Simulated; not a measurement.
# TaGe, r2SCAN: a self-consistent calculation at fixed positions

Program: an electronic-structure code (development build), plane waves with its own PAW datasets. The cell is a known structure type with other elements put in, then strained and with its atoms displaced. It was generated, and needn't be a real material.

## Input

Lengths are in Å, energies in eV and positions fractional. Keys for the starting density, mixing and convergence are left out.

```yaml
crystal:
  lattice:
    - [-0.005976, 2.50119, 2.455375]
    - [2.564146, -0.095688, 2.545087]
    - [2.444309, 2.471065, 0.024149]
  atoms:
    - { symbol: Ta, position: [0.983496, 0.964969, 0.054181] }
    - { symbol: Ge, position: [0.558377, 0.49407, 0.512902] }
kpoints:
  mp_grid: { grid: [6, 6, 6], shift: [0.0, 0.5, 0.5] }
magnetization:
  spin_polarized: false
scf:
  occupations: { method: gaussian, width: 0.2849 }
  lower_state_search: "off"
hamiltonian:
  pseudopotentials: { kind: paw }
  xc: r2scan
basis:
  ecutwfc: 500
```

## Result

- Free energy: -14246.0664 eV per cell, -7123.0332 eV per atom (its zero depends on the PAW datasets)
- Energy extrapolated to zero smearing: -14246.0373 eV per cell
- Valence electrons: 27
- k-points at the start of the run: 108
- Spin: not polarised

Electrons near each atom are the smooth valence density's integral over a sphere (radii in Å: Ta 1.40, Ge 1.40). The spheres may overlap, only waves up to 11 Å⁻¹ are summed, and the values aren't ionic charges.

| Atom | Electrons |
|---|---|
| Ta 1 | 11.56 |
| Ge 2 | 13.93 |

Long-wave Fourier components of the smooth valence density, as its integral over the cell times exp(-iG·r), in electrons:

| h k l | d, Å | Re | Im |
|---|---|---|---|
| 0 1 0 | 3.015 | -3.32 | 1.10 |
| 1 0 0 | 2.874 | -2.66 | 4.10 |
| 1 1 1 | 2.868 | -2.48 | 3.73 |
| 0 0 1 | 2.829 | -3.62 | -1.31 |
| 1 0 1 | 2.531 | 13.0 | -5.01 |
| 0 1 1 | 2.503 | 13.8 | -0.99 |
| 1 1 0 | 2.486 | 12.9 | -1.18 |
| 1 -1 0 | 1.825 | 8.98 | -2.99 |
| 1 2 1 | 1.804 | 8.83 | -1.91 |
| 0 1 -1 | 1.796 | 8.85 | 2.18 |
| 2 1 1 | 1.752 | 7.14 | -4.37 |
| 1 1 2 | 1.738 | 8.03 | -3.93 |
| 1 0 -1 | 1.726 | 8.35 | -0.79 |
| 1 -1 1 | 1.561 | -3.47 | 1.85 |

This state isn't known to be the ground state.
